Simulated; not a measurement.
# Cu8Ba2S6, PBE: a self-consistent calculation at fixed positions

Program: an electronic-structure code (development build), plane waves with its own PAW datasets. The cell is a slab in vacuum. It was generated, and needn't be a real material.

## Input

Lengths are in Å, energies in eV and positions fractional. Keys for the starting density, mixing and convergence are left out.

```yaml
crystal:
  lattice:
    - [6.986285, 0.0, 0.0]
    - [-0.010551, 10.353364, 0.0]
    - [0.0, 0.0, 20.38192089]
  atoms:
    - { symbol: Cu, position: [0.814532, 0.45971, 0.45835995] }
    - { symbol: Cu, position: [0.206125, 0.966943, 0.41703626] }
    - { symbol: Cu, position: [0.227367, 0.537834, 0.42727516] }
    - { symbol: Cu, position: [0.844814, 0.035821, 0.46535996] }
    - { symbol: Ba, position: [0.579862, 0.745265, 0.48279523] }
    - { symbol: Ba, position: [0.642979, 0.242241, 0.58296374] }
    - { symbol: S, position: [0.888399, 0.254546, 0.4562211] }
    - { symbol: S, position: [0.131214, 0.762648, 0.42009005] }
    - { symbol: S, position: [0.83884, 0.558174, 0.5565909] }
    - { symbol: S, position: [0.367625, 0.041856, 0.51484282] }
    - { symbol: S, position: [0.389385, 0.469649, 0.50091881] }
    - { symbol: S, position: [0.856353, 0.957568, 0.55859251] }
    - { symbol: Cu, position: [0.103927, 0.615363, 0.53086626] }
    - { symbol: Cu, position: [0.076329, 0.115276, 0.54351709] }
    - { symbol: Cu, position: [0.11484, 0.404123, 0.53175446] }
    - { symbol: Cu, position: [0.11971, 0.876809, 0.53362094] }
kpoints:
  mp_grid: { grid: [3, 2, 1], shift: [0.0, 0.0, 0.0] }
magnetization:
  spin_polarized: false
scf:
  occupations: { method: fermi_dirac }
  lower_state_search: "off"
hamiltonian:
  pseudopotentials: { kind: paw }
  xc: pbe
efield:
  axis: 3
  dipole_correction: true
  amplitude: 0.017
basis:
  ecutwfc: 420
```

## Result

- Free energy: -70315.1609 eV per cell, -4394.6976 eV per atom (its zero depends on the PAW datasets)
- Energy extrapolated to zero smearing: -70315.1403 eV per cell
- Valence electrons: 208
- k-points at the start of the run: 4
- Spin: not polarised

Electrons near each atom are the smooth valence density's integral over a sphere (radii in Å: Cu 1.40, Ba 1.40, S 1.32). The spheres may overlap, only waves up to 11 Å⁻¹ are summed, and the values aren't ionic charges.

| Atom | Electrons |
|---|---|
| Cu 1 | 18.57 |
| Cu 2 | 18.42 |
| Cu 3 | 18.74 |
| Cu 4 | 18.73 |
| Ba 5 | 7.33 |
| Ba 6 | 7.32 |
| S 7 | 5.35 |
| S 8 | 5.30 |
| S 9 | 5.57 |
| S 10 | 5.33 |
| S 11 | 5.64 |
| S 12 | 5.67 |
| Cu 13 | 18.95 |
| Cu 14 | 18.68 |
| Cu 15 | 18.74 |
| Cu 16 | 18.73 |

Long-wave Fourier components of the smooth valence density, as its integral over the cell times exp(-iG·r), in electrons:

| h k l | d, Å | Re | Im |
|---|---|---|---|
| 0 0 1 | 20.382 | -195 | -6.23 |
| 0 1 0 | 10.353 | -1.20 | 2.95 |
| 0 0 2 | 10.191 | 161 | 9.60 |
| 0 1 1 | 9.231 | 9.03 | -1.49 |
| 0 1 -1 | 9.231 | -5.06 | -3.79 |
| 0 1 2 | 7.263 | -15.1 | -0.79 |
| 0 1 -2 | 7.263 | 7.20 | 4.41 |
| 1 0 0 | 6.986 | 75.8 | -36.4 |
| 0 0 3 | 6.794 | -113 | -8.10 |
| 1 0 1 | 6.609 | -78.1 | 35.4 |
| 1 0 -1 | 6.609 | -66.6 | 30.7 |
| 1 -1 0 | 5.794 | -17.3 | 1.74 |
| 1 1 0 | 5.788 | 28.9 | 0.22 |
| 1 0 2 | 5.762 | 69.0 | -30.1 |

This state isn't known to be the ground state.
